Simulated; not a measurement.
# K4Ag2Sb2, PBE: a self-consistent calculation at fixed positions

Program: an electronic-structure code (development build), plane waves with its own PAW datasets. The cell is strained, with displaced atoms. It was generated, and needn't be a real material.

## Input

Lengths are in Å, energies in eV and positions fractional. Keys for the starting density, mixing and convergence are left out.

```yaml
crystal:
  lattice:
    - [5.16758, 4.113438, -0.013779]
    - [5.160544, -4.104577, -0.020929]
    - [0.020878, -0.005416, -6.235246]
  atoms:
    - { symbol: K, position: [0.667707, 0.985742, 0.751929] }
    - { symbol: K, position: [0.316743, 0.049991, 0.241927] }
    - { symbol: K, position: [0.99126, 0.682466, 0.22657] }
    - { symbol: K, position: [0.024569, 0.336921, 0.70234] }
    - { symbol: Ag, position: [0.525138, 0.496468, 0.99274] }
    - { symbol: Ag, position: [0.471303, 0.485563, 0.490289] }
    - { symbol: Sb, position: [0.232839, 0.76509, 0.717916] }
    - { symbol: Sb, position: [0.735361, 0.231427, 0.300389] }
kpoints:
  mp_grid: { grid: [3, 3, 3], shift: [0.0, 0.0, 0.5] }
magnetization:
  spin_polarized: false
scf:
  occupations: { method: fermi_dirac }
  lower_state_search: "off"
hamiltonian:
  pseudopotentials: { kind: paw }
  xc: pbe
basis:
  ecutwfc: 420
```

## Result

- Free energy: -34303.7925 eV per cell, -4287.9741 eV per atom (its zero depends on the PAW datasets)
- Energy extrapolated to zero smearing: -34303.7923 eV per cell
- Valence electrons: 104
- k-points at the start of the run: 14
- Spin: not polarised

Electrons near each atom are the smooth valence density's integral over a sphere (radii in Å: K 1.40, Ag 1.40, Sb 1.40). The spheres may overlap, only waves up to 11 Å⁻¹ are summed, and the values aren't ionic charges.

| Atom | Electrons |
|---|---|
| K 1 | 7.85 |
| K 2 | 7.85 |
| K 3 | 7.84 |
| K 4 | 7.86 |
| Ag 5 | 17.99 |
| Ag 6 | 18.24 |
| Sb 7 | 13.20 |
| Sb 8 | 13.29 |

Long-wave Fourier components of the smooth valence density, as the integral over the cell of the density times exp(-iG·r), in electrons:

| h k l | d, Å | Re | Im |
|---|---|---|---|
| 1 0 0 | 6.436 | -25.6 | -1.45 |
| 0 1 0 | 6.425 | -23.9 | -3.13 |
| 0 0 1 | 6.235 | -7.40 | -0.10 |
| 1 1 0 | 5.164 | 40.1 | 6.34 |
| 0 1 1 | 4.487 | -13.5 | 4.57 |
| 1 0 1 | 4.485 | 10.6 | 5.73 |
| 1 0 -1 | 4.472 | -12.9 | 2.48 |
| 0 1 -1 | 4.462 | 14.0 | 5.08 |
| 1 -1 0 | 4.109 | -0.27 | -3.93 |
| 1 1 1 | 3.990 | -1.92 | -4.72 |
| 1 1 -1 | 3.964 | -7.12 | -4.61 |
| 1 -1 -1 | 3.434 | 23.5 | -3.81 |
| 1 -1 1 | 3.428 | -13.2 | -8.00 |
| 2 0 0 | 3.218 | 10.7 | -4.82 |

This state isn't known to be the ground state.
